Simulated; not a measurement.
# Rh2Sb4, a composed functional: a self-consistent calculation at fixed positions

Program: an electronic-structure code (development build), plane waves with its own PAW datasets. The cell is a known structure type with other elements put in, then strained and with its atoms displaced. It was generated, and needn't be a real material.

## Input

Lengths are in Å, energies in eV and positions fractional. Keys for the starting density, mixing and convergence are left out.

```yaml
crystal:
  lattice:
    - [-3.238234, 3.286364, 2.874184]
    - [3.275056, -3.288704, 2.918685]
    - [3.219338, 3.269808, -2.876843]
  atoms:
    - { symbol: Rh, position: [0.263423, 0.27048, 0.015378] }
    - { symbol: Rh, position: [0.753773, 0.739255, 0.024994] }
    - { symbol: Sb, position: [0.646195, 0.158889, 0.82112] }
    - { symbol: Sb, position: [0.168476, 0.330834, 0.482978] }
    - { symbol: Sb, position: [0.350186, 0.846788, 0.191642] }
    - { symbol: Sb, position: [0.84981, 0.659683, 0.512763] }
kpoints:
  mp_grid: { grid: [4, 4, 4], shift: [0.5, 0.0, 0.5] }
magnetization:
  spin_polarized: false
scf:
  occupations: { method: fermi_dirac, width: 0.0523 }
  lower_state_search: "off"
hamiltonian:
  pseudopotentials: { kind: paw }
  xc: { exchange: { rpbe: 0.69, b88: 0.31 }, correlation: lyp }
basis:
  ecutwfc: 420
```

## Result

- Free energy: -38792.1752 eV per cell, -6465.3625 eV per atom (its zero depends on the PAW datasets)
- Energy extrapolated to zero smearing: -38792.1554 eV per cell
- Valence electrons: 94
- k-points at the start of the run: 32
- Spin: not polarised

Electrons near each atom are the smooth valence density's integral over a sphere (radii in Å: Rh 1.40, Sb 1.40). The spheres may overlap, only waves up to 11 Å⁻¹ are summed, and the values aren't ionic charges.

| Atom | Electrons |
|---|---|
| Rh 1 | 16.36 |
| Rh 2 | 16.35 |
| Sb 3 | 13.14 |
| Sb 4 | 13.15 |
| Sb 5 | 13.14 |
| Sb 6 | 13.13 |

Long-wave Fourier components of the smooth valence density, as its integral over the cell times exp(-iG·r), in electrons:

| h k l | d, Å | Re | Im |
|---|---|---|---|
| 1 -1 0 | 4.627 | 14.8 | -2.23 |
| 0 0 1 | 4.600 | 13.6 | -4.19 |
| 0 1 0 | 4.351 | -1.66 | -0.48 |
| 0 1 -1 | 4.343 | -2.38 | -0.39 |
| 1 0 0 | 4.339 | -2.15 | -0.81 |
| 1 0 -1 | 4.295 | -0.69 | 1.18 |
| 1 -1 1 | 3.278 | 9.24 | -2.89 |
| 1 -1 -1 | 3.247 | 4.58 | 2.81 |
| 1 1 -1 | 2.896 | 13.7 | -1.01 |
| 1 -2 1 | 2.624 | 21.0 | -1.10 |
| 1 -2 0 | 2.617 | -26.8 | 1.42 |
| 1 0 1 | 2.612 | -24.9 | 0.88 |
| 2 -1 0 | 2.610 | 26.1 | -1.91 |
| 0 1 1 | 2.607 | 20.8 | -0.40 |

This state isn't known to be the ground state.
